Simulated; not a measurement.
# Ni3Mn, r2SCAN: a self-consistent calculation at fixed positions

Program: an electronic-structure code (development build), plane waves with its own PAW datasets. The cell matches entry 1523338 of the Crystallography Open Database, at 0.996 times its volume per atom.

## Input

Lengths are in Å, energies in eV and positions fractional. Keys for the starting density, mixing and convergence are left out.

```yaml
crystal:
  lattice:
    - [3.587655, 0.0, 0.0]
    - [0.0, 3.587655, 0.0]
    - [0.0, 0.0, 3.587655]
  atoms:
    - { symbol: Ni, position: [0.0, 0.5, 0.5] }
    - { symbol: Ni, position: [0.5, 0.0, 0.5] }
    - { symbol: Ni, position: [0.5, 0.5, 0.0] }
    - { symbol: Mn, position: [0.0, 0.0, 0.0] }
kpoints:
  mp_grid: { grid: [5, 5, 5], shift: [0.5, 0.5, 0.5] }
magnetization:
  spin_polarized: false
scf:
  occupations: { method: gaussian, width: 0.0588 }
  lower_state_search: "off"
hamiltonian:
  pseudopotentials: { kind: paw }
  xc: r2scan
basis:
  ecutwfc: 500
```

## Result

- Free energy: -21438.2356 eV per cell, -5359.5589 eV per atom (its zero depends on the PAW datasets)
- Energy extrapolated to zero smearing: -21438.2262 eV per cell
- Valence electrons: 69
- k-points at the start of the run: 10
- Spin: not polarised

Electrons near each atom are the smooth valence density's integral over a sphere (radii in Å: Ni 1.38, Mn 1.40). The spheres may overlap, only waves up to 11 Å⁻¹ are summed, and the values aren't ionic charges.

| Atom | Electrons |
|---|---|
| Ni 1 | 17.86 |
| Ni 2 | 17.86 |
| Ni 3 | 17.86 |
| Mn 4 | 14.69 |

Long-wave Fourier components of the smooth valence density, as its integral over the cell times exp(-iG·r), in electrons:

| h k l | d, Å | Re | Im |
|---|---|---|---|
| 0 0 1 | 3.588 | -3.23 | 0.00 |
| 0 1 0 | 3.588 | -3.23 | 0.00 |
| 1 0 0 | 3.588 | -3.23 | 0.00 |
| 0 1 1 | 2.537 | -3.19 | 0.00 |
| 0 1 -1 | 2.537 | -3.19 | 0.00 |
| 1 0 1 | 2.537 | -3.19 | 0.00 |
| 1 0 -1 | 2.537 | -3.19 | 0.00 |
| 1 1 0 | 2.537 | -3.19 | 0.00 |
| 1 -1 0 | 2.537 | -3.19 | 0.00 |
| 1 1 1 | 2.071 | 39.9 | 0.00 |
| 1 1 -1 | 2.071 | 39.9 | 0.00 |
| 1 -1 1 | 2.071 | 39.9 | 0.00 |
| 1 -1 -1 | 2.071 | 39.9 | 0.00 |
| 0 0 2 | 1.794 | 35.1 | 0.00 |

This state isn't known to be the ground state.
